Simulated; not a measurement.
# Bi4As4Na4, a composed functional: a self-consistent calculation at fixed positions

Program: an electronic-structure code (development build), plane waves with its own PAW datasets. The cell is a known structure type with other elements put in, at an estimated volume. It was generated, and needn't be a real material.

## Input

Lengths are in Å, energies in eV and positions fractional. Keys for the starting density, mixing and convergence are left out.

```yaml
crystal:
  lattice:
    - [7.933141, 0.0, 0.0]
    - [0.0, 4.681768, 0.0]
    - [0.0, 0.0, 8.423203]
  atoms:
    - { symbol: Bi, position: [0.3498, 0.75, 0.0745] }
    - { symbol: Bi, position: [0.1502, 0.25, 0.5745] }
    - { symbol: Bi, position: [0.8498, 0.75, 0.4255] }
    - { symbol: Bi, position: [0.6502, 0.25, 0.9255] }
    - { symbol: As, position: [0.7209, 0.75, 0.1092] }
    - { symbol: As, position: [0.7791, 0.25, 0.6092] }
    - { symbol: As, position: [0.2209, 0.75, 0.3908] }
    - { symbol: As, position: [0.2791, 0.25, 0.8908] }
    - { symbol: Na, position: [0.4839, 0.75, 0.6732] }
    - { symbol: Na, position: [0.0161, 0.25, 0.1732] }
    - { symbol: Na, position: [0.9839, 0.75, 0.8268] }
    - { symbol: Na, position: [0.5161, 0.25, 0.3268] }
kpoints:
  mp_grid: { grid: [3, 4, 2], shift: [0.0, 0.5, 0.0] }
magnetization:
  spin_polarized: false
scf:
  occupations: { method: fermi_dirac }
  lower_state_search: "off"
hamiltonian:
  pseudopotentials: { kind: paw }
  xc: { exchange: r2scan, correlation: pbesol }
basis:
  ecutwfc: 500
```

## Result

- Free energy: -75146.2323 eV per cell, -6262.1860 eV per atom (its zero depends on the PAW datasets)
- Energy extrapolated to zero smearing: -75146.1334 eV per cell
- Valence electrons: 156
- k-points at the start of the run: 8
- Spin: not polarised

Electrons near each atom are the smooth valence density's integral over a sphere (radii in Å: Bi 1.40, As 1.40, Na 1.40). The spheres may overlap, only waves up to 11 Å⁻¹ are summed, and the values aren't ionic charges.

| Atom | Electrons |
|---|---|
| Bi 1 | 12.82 |
| Bi 2 | 12.82 |
| Bi 3 | 12.82 |
| Bi 4 | 12.82 |
| As 5 | 14.03 |
| As 6 | 14.03 |
| As 7 | 14.03 |
| As 8 | 14.03 |
| Na 9 | 8.20 |
| Na 10 | 8.20 |
| Na 11 | 8.20 |
| Na 12 | 8.20 |

Long-wave Fourier components of the smooth valence density, as its integral over the cell times exp(-iG·r), in electrons:

| h k l | d, Å | Re | Im |
|---|---|---|---|
| 1 0 1 | 5.775 | -18.4 | 0.00 |
| 1 0 -1 | 5.775 | -18.4 | 0.00 |
| 0 0 2 | 4.212 | 17.5 | 0.00 |
| 0 1 1 | 4.092 | 22.8 | 0.00 |
| 0 1 -1 | 4.092 | -22.8 | 0.00 |
| 2 0 0 | 3.967 | -27.9 | 0.00 |
| 1 0 2 | 3.720 | 16.6 | 0.00 |
| 1 0 -2 | 3.720 | -16.6 | 0.00 |
| 1 1 1 | 3.637 | -8.44 | 0.00 |
| 1 1 -1 | 3.637 | -8.44 | 0.00 |
| 1 -1 1 | 3.637 | 8.44 | 0.00 |
| 1 -1 -1 | 3.637 | 8.44 | 0.00 |
| 2 0 1 | 3.589 | 0.77 | 0.00 |
| 2 0 -1 | 3.589 | -0.77 | 0.00 |

This state isn't known to be the ground state.
